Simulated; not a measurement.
# Sc3Cd3Sn3, r2SCAN: a self-consistent calculation at fixed positions

Program: an electronic-structure code (development build), plane waves with its own PAW datasets. The cell is a known structure type with other elements put in, at an estimated volume. It was generated, and needn't be a real material.

## Input

Lengths are in Å, energies in eV and positions fractional. Keys for the starting density, mixing and convergence are left out.

```yaml
crystal:
  lattice:
    - [3.65072, 6.323231, 0.0]
    - [-3.65072, 6.323231, 0.0]
    - [0.0, 0.0, 4.473447]
  atoms:
    - { symbol: Sc, position: [0.5618, 0.4382, 0.5] }
    - { symbol: Sc, position: [0.4382, 0.0, 0.5] }
    - { symbol: Sc, position: [0.0, 0.5618, 0.5] }
    - { symbol: Cd, position: [0.2434, 0.7566, 0.0] }
    - { symbol: Cd, position: [0.7566, 0.0, 0.0] }
    - { symbol: Cd, position: [0.0, 0.2434, 0.0] }
    - { symbol: Sn, position: [0.6667, 0.6666, 0.0] }
    - { symbol: Sn, position: [0.3333, 0.3334, 0.0] }
    - { symbol: Sn, position: [0.0, 0.0, 0.5] }
kpoints:
  mp_grid: { grid: [3, 3, 4], shift: [0.0, 0.0, 0.5] }
magnetization:
  spin_polarized: false
scf:
  occupations: { method: fermi_dirac }
  lower_state_search: "off"
hamiltonian:
  pseudopotentials: { kind: paw }
  xc: r2scan
basis:
  ecutwfc: 500
```

## Result

- Free energy: -49345.0266 eV per cell, -5482.7807 eV per atom (its zero depends on the PAW datasets)
- Energy extrapolated to zero smearing: -49344.8985 eV per cell
- Valence electrons: 135
- k-points at the start of the run: 8
- Spin: not polarised

Electrons near each atom are the smooth valence density's integral over a sphere (radii in Å: Sc 1.40, Cd 1.40, Sn 1.40). The spheres may overlap, only waves up to 11 Å⁻¹ are summed, and the values aren't ionic charges.

| Atom | Electrons |
|---|---|
| Sc 1 | 9.36 |
| Sc 2 | 9.36 |
| Sc 3 | 9.36 |
| Cd 4 | 18.87 |
| Cd 5 | 18.87 |
| Cd 6 | 18.87 |
| Sn 7 | 12.45 |
| Sn 8 | 12.45 |
| Sn 9 | 12.41 |

Long-wave Fourier components of the smooth valence density, as its integral over the cell times exp(-iG·r), in electrons:

| h k l | d, Å | Re | Im |
|---|---|---|---|
| 0 1 0 | 6.323 | 11.5 | 0.00 |
| 1 1 0 | 6.323 | 11.5 | 0.00 |
| 1 0 0 | 6.323 | 11.5 | 0.00 |
| 0 0 1 | 4.473 | 35.5 | 0.00 |
| 0 1 1 | 3.652 | 3.49 | 0.00 |
| 0 1 -1 | 3.652 | 3.49 | 0.00 |
| 1 1 1 | 3.652 | 3.50 | 0.00 |
| 1 1 -1 | 3.652 | 3.50 | 0.00 |
| 1 0 1 | 3.652 | 3.50 | 0.00 |
| 1 0 -1 | 3.652 | 3.50 | 0.00 |
| 1 2 0 | 3.651 | 6.60 | 18.3 |
| 1 -1 0 | 3.651 | 6.60 | 18.3 |
| 2 1 0 | 3.651 | 6.60 | -18.3 |
| 0 2 0 | 3.162 | 1.93 | 0.00 |

This state isn't known to be the ground state.
